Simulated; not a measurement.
# Th2Co4, PBE: a self-consistent calculation at fixed positions

Program: an electronic-structure code (development build), plane waves with its own PAW datasets. The cell is disordered. It was generated, and needn't be a real material.

## Input

Lengths are in Å, energies in eV and positions fractional. Keys for the starting density, mixing and convergence are left out.

```yaml
crystal:
  lattice:
    - [5.585818, 0.015927, 0.090481]
    - [0.49449, 5.157856, 0.22753]
    - [-0.71066, 1.390723, 5.530188]
  atoms:
    - { symbol: Th, position: [0.031427, 0.757752, 0.788344] }
    - { symbol: Th, position: [0.424749, 0.563765, 0.344696] }
    - { symbol: Co, position: [0.319421, 0.182538, 0.965288] }
    - { symbol: Co, position: [0.73965, 0.028755, 0.28099] }
    - { symbol: Co, position: [0.494499, 0.968235, 0.646765] }
    - { symbol: Co, position: [0.744805, 0.279754, 0.832345] }
kpoints:
  mp_grid: { grid: [3, 4, 4], shift: [0.5, 0.0, 0.5] }
magnetization:
  spin_polarized: false
scf:
  occupations: { method: fermi_dirac, width: 0.1115 }
  lower_state_search: "off"
hamiltonian:
  pseudopotentials: { kind: paw }
  xc: pbe
basis:
  ecutwfc: 420
```

## Result

- Free energy: -46967.0776 eV per cell, -7827.8463 eV per atom (its zero depends on the PAW datasets)
- Energy extrapolated to zero smearing: -46966.7625 eV per cell
- Valence electrons: 92
- k-points at the start of the run: 24
- Spin: not polarised

Electrons near each atom are the smooth valence density's integral over a sphere (radii in Å: Th 1.40, Co 1.39). The spheres may overlap, only waves up to 11 Å⁻¹ are summed, and the values aren't ionic charges.

| Atom | Electrons |
|---|---|
| Th 1 | 8.49 |
| Th 2 | 8.44 |
| Co 3 | 16.26 |
| Co 4 | 16.25 |
| Co 5 | 16.40 |
| Co 6 | 16.31 |

Long-wave Fourier components of the smooth valence density, as its integral over the cell times exp(-iG·r), in electrons:

| h k l | d, Å | Re | Im |
|---|---|---|---|
| 1 0 0 | 5.504 | -22.7 | 11.0 |
| 0 0 1 | 5.477 | 7.70 | 15.1 |
| 0 1 0 | 4.947 | 26.5 | -17.8 |
| 0 1 1 | 4.337 | 2.70 | -19.6 |
| 1 0 -1 | 4.187 | 3.76 | -5.30 |
| 1 1 0 | 3.952 | -5.01 | 14.8 |
| 1 0 1 | 3.636 | 10.1 | -9.52 |
| 1 -1 0 | 3.457 | -18.4 | 1.07 |
| 1 1 1 | 3.417 | 11.7 | -6.62 |
| 1 -1 -1 | 3.396 | -14.4 | 1.65 |
| 0 1 -1 | 3.241 | -10.5 | -19.1 |
| 1 1 -1 | 3.027 | -13.7 | 4.60 |
| 2 0 0 | 2.752 | -14.8 | 9.01 |
| 0 1 2 | 2.751 | 7.72 | -15.0 |

This state isn't known to be the ground state.
